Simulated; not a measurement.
# Zn2F4, PBE: a self-consistent calculation at fixed positions

Program: an electronic-structure code (development build), plane waves with its own PAW datasets. The cell matches entry 2103615 of the Crystallography Open Database, at 1.027 times its volume per atom.

## Input

Lengths are in Å, energies in eV and positions fractional. Keys for the starting density, mixing and convergence are left out.

```yaml
crystal:
  lattice:
    - [4.745502, 0.0, 0.0]
    - [0.0, 4.745502, 0.0]
    - [0.0, 0.0, 3.161382]
  atoms:
    - { symbol: Zn, position: [0.0, 0.0, 0.0] }
    - { symbol: Zn, position: [0.5, 0.5, 0.5] }
    - { symbol: F, position: [0.3035, 0.3035, 0.0] }
    - { symbol: F, position: [0.1965, 0.8035, 0.5] }
    - { symbol: F, position: [0.6965, 0.6965, 0.0] }
    - { symbol: F, position: [0.8035, 0.1965, 0.5] }
kpoints:
  mp_grid: { grid: [4, 4, 6], shift: [0.0, 0.0, 0.5] }
magnetization:
  spin_polarized: false
scf:
  occupations: { method: fermi_dirac }
  lower_state_search: "off"
hamiltonian:
  pseudopotentials: { kind: paw }
  xc: pbe
basis:
  ecutwfc: 420
```

## Result

- Free energy: -9874.1788 eV per cell, -1645.6965 eV per atom (its zero depends on the PAW datasets)
- Energy extrapolated to zero smearing: -9874.1788 eV per cell
- Valence electrons: 52
- k-points at the start of the run: 18
- Spin: not polarised

Electrons near each atom are the smooth valence density's integral over a sphere (radii in Å: Zn 1.40, F 0.96). The spheres may overlap, only waves up to 11 Å⁻¹ are summed, and the values aren't ionic charges.

| Atom | Electrons |
|---|---|
| Zn 1 | 11.48 |
| Zn 2 | 11.48 |
| F 3 | 6.74 |
| F 4 | 6.74 |
| F 5 | 6.74 |
| F 6 | 6.74 |

Long-wave Fourier components of the smooth valence density, as its integral over the cell times exp(-iG·r), in electrons:

| h k l | d, Å | Re | Im |
|---|---|---|---|
| 1 1 0 | 3.356 | 20.1 | 0.00 |
| 1 -1 0 | 3.356 | 20.1 | 0.00 |
| 0 1 1 | 2.631 | 8.92 | 0.00 |
| 0 1 -1 | 2.631 | 8.92 | 0.00 |
| 1 0 1 | 2.631 | 8.92 | 0.00 |
| 1 0 -1 | 2.631 | 8.92 | 0.00 |
| 0 2 0 | 2.373 | 0.06 | 0.00 |
| 2 0 0 | 2.373 | 0.06 | 0.00 |
| 1 1 1 | 2.301 | -16.3 | 0.00 |
| 1 1 -1 | 2.301 | -16.3 | 0.00 |
| 1 -1 1 | 2.301 | 16.3 | 0.00 |
| 1 -1 -1 | 2.301 | 16.3 | 0.00 |
| 1 2 0 | 2.122 | 9.99 | 0.00 |
| 1 -2 0 | 2.122 | -9.99 | 0.00 |

This state isn't known to be the ground state.
